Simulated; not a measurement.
# Cu2Cr4O8, a composed functional: a self-consistent calculation at fixed positions

Program: an electronic-structure code (development build), plane waves with its own PAW datasets. The cell is a known structure type with other elements put in, at an estimated volume. It was generated, and needn't be a real material.

## Input

Lengths are in Å, energies in eV and positions fractional. Keys for the starting density, mixing and convergence are left out.

```yaml
crystal:
  lattice:
    - [0.0, 4.23636071, 4.23636071]
    - [4.23636071, 0.0, 4.23636071]
    - [4.23636071, 4.23636071, 0.0]
  atoms:
    - { symbol: Cu, position: [0.0, 0.0, 0.0] }
    - { symbol: Cu, position: [0.25, 0.25, 0.25] }
    - { symbol: Cr, position: [0.625, 0.625, 0.625] }
    - { symbol: Cr, position: [0.125, 0.625, 0.625] }
    - { symbol: Cr, position: [0.625, 0.625, 0.125] }
    - { symbol: Cr, position: [0.625, 0.125, 0.625] }
    - { symbol: O, position: [0.385, 0.385, 0.385] }
    - { symbol: O, position: [0.405, 0.865, 0.865] }
    - { symbol: O, position: [0.385, 0.385, 0.845] }
    - { symbol: O, position: [0.865, 0.405, 0.865] }
    - { symbol: O, position: [0.845, 0.385, 0.385] }
    - { symbol: O, position: [0.865, 0.865, 0.865] }
    - { symbol: O, position: [0.385, 0.845, 0.385] }
    - { symbol: O, position: [0.865, 0.865, 0.405] }
kpoints:
  mp_grid: { grid: [4, 4, 4], shift: [0.0, 0.0, 0.0] }
magnetization:
  spin_polarized: false
scf:
  occupations: { method: methfessel_paxton, width: 0.0166 }
  lower_state_search: "off"
hamiltonian:
  pseudopotentials: { kind: paw }
  xc: { exchange: r2scan, correlation: pbesol }
basis:
  ecutwfc: 500
```

## Result

- Free energy: -31375.6375 eV per cell, -2241.1170 eV per atom (its zero depends on the PAW datasets)
- Energy extrapolated to zero smearing: -31375.6373 eV per cell
- Valence electrons: 142
- k-points at the start of the run: 8
- Spin: not polarised

Electrons near each atom are the smooth valence density's integral over a sphere (radii in Å: Cu 1.40, Cr 1.40, O 0.95). The spheres may overlap, only waves up to 11 Å⁻¹ are summed, and the values aren't ionic charges.

| Atom | Electrons |
|---|---|
| Cu 1 | 18.87 |
| Cu 2 | 18.87 |
| Cr 3 | 13.74 |
| Cr 4 | 13.74 |
| Cr 5 | 13.74 |
| Cr 6 | 13.74 |
| O 7 | 5.71 |
| O 8 | 5.71 |
| O 9 | 5.71 |
| O 10 | 5.71 |
| O 11 | 5.71 |
| O 12 | 5.71 |
| O 13 | 5.71 |
| O 14 | 5.71 |

Long-wave Fourier components of the smooth valence density, as its integral over the cell times exp(-iG·r), in electrons:

| h k l | d, Å | Re | Im |
|---|---|---|---|
| 0 0 1 | 4.892 | -2.40 | 2.40 |
| 0 1 0 | 4.892 | -2.40 | 2.40 |
| 1 0 0 | 4.892 | -2.40 | 2.40 |
| 1 1 1 | 4.892 | -2.40 | -2.40 |
| 1 1 2 | 2.996 | 29.6 | 0.00 |
| 1 2 1 | 2.996 | 29.6 | 0.00 |
| 1 -1 0 | 2.996 | 29.6 | 0.00 |
| 2 1 1 | 2.996 | 29.6 | 0.00 |
| 0 1 -1 | 2.996 | 29.6 | 0.00 |
| 1 0 -1 | 2.996 | 29.6 | 0.00 |
| 1 -1 1 | 2.555 | 24.4 | -24.4 |
| 1 -1 -1 | 2.555 | 24.4 | 24.4 |
| 2 2 1 | 2.555 | 24.4 | -24.4 |
| 0 1 2 | 2.555 | 24.4 | 24.4 |

This state isn't known to be the ground state.
